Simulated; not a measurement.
# AgO2Fe, a composed functional: a self-consistent calculation at fixed positions

Program: an electronic-structure code (development build), plane waves with its own PAW datasets. The cell is strained, with displaced atoms. It was generated, and needn't be a real material.

## Input

Lengths are in Å, energies in eV and positions fractional. Keys for the starting density, mixing and convergence are left out.

```yaml
crystal:
  lattice:
    - [3.07545, -0.069173, -0.00177]
    - [-1.59763, 2.732223, -0.034004]
    - [-1.561302, 0.851652, 6.202132]
  atoms:
    - { symbol: Ag, position: [0.030258, 0.010375, 0.011016] }
    - { symbol: O, position: [0.149531, 0.865983, 0.330246] }
    - { symbol: O, position: [0.904016, 0.102813, 0.681169] }
    - { symbol: Fe, position: [0.417332, 0.460558, 0.494695], spin: 4.0 }
kpoints:
  mp_grid: { grid: [4, 4, 2], shift: [0, 0, 0] }
magnetization:
  spin_polarized: true
scf:
  occupations: { method: methfessel_paxton, width: 0.1212 }
hamiltonian:
  pseudopotentials: { kind: paw }
  xc: { exchange: pbesol, correlation: pbesol, exx: { coeff: 0.38 } }
basis:
  ecutwfc: 420
```

## Result

The hybrid ran on the mesh above. Its free energy and density were then corrected to a 7×7×3 mesh, by adding the change that a PBEsol run showed between the two meshes.

- Free energy: -13143.3712 eV per cell, -3285.8428 eV per atom (its zero depends on the PAW datasets)
- Valence electrons: 47
- k-points at the start of the run: 20
- Spin: collinear
- Total spin moment of the cell: about 5.1 μB

Electrons near each atom are the smooth valence density's integral over a sphere (radii in Å: Ag 1.40, O 0.95, Fe 1.40). The spheres may overlap, only waves up to 11 Å⁻¹ are summed, and the values aren't ionic charges. The spin moments are the program's own, from other spheres that don't overlap.

| Atom | Electrons | Spin moment, μB |
|---|---|---|
| Ag 1 | 18.25 | 0.02 |
| O 2 | 5.79 | 0.26 |
| O 3 | 5.72 | 0.29 |
| Fe 4 | 15.57 | 3.99 |

Long-wave Fourier components of the smooth valence density, as its integral over the cell times exp(-iG·r), in electrons:

| h k l | d, Å | Re | Im |
|---|---|---|---|
| 0 0 1 | 6.211 | -2.42 | -1.44 |
| 0 0 2 | 3.106 | 18.7 | -0.68 |
| 1 -1 -1 | 2.690 | 8.52 | -4.77 |
| 0 1 0 | 2.677 | 7.57 | -2.68 |
| 1 -1 0 | 2.621 | 21.5 | 1.20 |
| 1 0 0 | 2.589 | 7.90 | -8.16 |
| 0 1 1 | 2.571 | 22.9 | 1.44 |
| 1 0 -1 | 2.531 | 22.0 | 3.05 |
| 0 1 -1 | 2.360 | 12.7 | 1.16 |
| 1 -1 -2 | 2.339 | 13.4 | 3.30 |
| 1 0 1 | 2.269 | 10.8 | 3.74 |
| 1 -1 1 | 2.211 | -5.25 | -2.70 |
| 1 0 -2 | 2.158 | -5.26 | -3.72 |
| 0 1 2 | 2.157 | -5.92 | -4.82 |

This state isn't known to be the ground state.
